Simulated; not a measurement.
# Zr2Br2, PBE0: a self-consistent calculation at fixed positions

Program: an electronic-structure code (development build), plane waves with its own PAW datasets. The cell is strained, with displaced atoms. It was generated, and needn't be a real material.

## Input

Lengths are in Å, energies in eV and positions fractional. Keys for the starting density, mixing and convergence are left out.

```yaml
crystal:
  lattice:
    - [3.434392, -0.01081, -0.050728]
    - [-1.726558, 3.124774, 0.065748]
    - [-1.855814, 1.169749, 9.247205]
  atoms:
    - { symbol: Zr, position: [0.189012, 0.753494, 0.63864] }
    - { symbol: Zr, position: [0.821837, 0.221739, 0.389361] }
    - { symbol: Br, position: [0.398081, 0.665289, 0.167227] }
    - { symbol: Br, position: [0.605152, 0.423931, 0.855508] }
kpoints:
  mp_grid: { grid: [5, 4, 1], shift: [0, 0, 0] }
magnetization:
  spin_polarized: false
scf:
  occupations: { method: fermi_dirac }
hamiltonian:
  pseudopotentials: { kind: paw }
  xc: pbe0
basis:
  ecutwfc: 420
```

## Result

The hybrid ran on the mesh above. Its free energy and density were then corrected to a 6×6×2 mesh, by adding the change that a PBE run showed between the two meshes.

- Free energy: -13945.4929 eV per cell, -3486.3732 eV per atom (its zero depends on the PAW datasets)
- Valence electrons: 38
- k-points at the start of the run: 11
- Spin: not polarised

Electrons near each atom are the smooth valence density's integral over a sphere (radii in Å: Zr 1.40, Br 1.40). The spheres may overlap, only waves up to 11 Å⁻¹ are summed, and the values aren't ionic charges.

| Atom | Electrons |
|---|---|
| Zr 1 | 9.88 |
| Zr 2 | 9.84 |
| Br 3 | 6.14 |
| Br 4 | 6.17 |

Long-wave Fourier components of the smooth valence density, as its integral over the cell times exp(-iG·r), in electrons:

| h k l | d, Å | Re | Im |
|---|---|---|---|
| 0 0 1 | 9.203 | -8.43 | 0.85 |
| 0 0 2 | 4.601 | -3.24 | 0.44 |
| 0 1 0 | 3.090 | -2.93 | 1.35 |
| 0 0 3 | 3.068 | 2.19 | -0.90 |
| 0 1 1 | 3.059 | -8.26 | -0.28 |
| 1 -1 -1 | 3.010 | -0.73 | -1.51 |
| 1 0 0 | 2.979 | 0.25 | -0.12 |
| 1 0 -1 | 2.940 | -10.2 | -0.54 |
| 1 -1 0 | 2.922 | -8.81 | 1.35 |
| 0 1 -1 | 2.814 | 1.81 | 2.13 |
| 1 -1 -2 | 2.803 | 0.67 | -1.63 |
| 0 1 2 | 2.747 | 14.3 | -2.81 |
| 1 0 1 | 2.739 | -0.84 | -0.08 |
| 1 0 -2 | 2.651 | 12.6 | 1.78 |

This state isn't known to be the ground state.
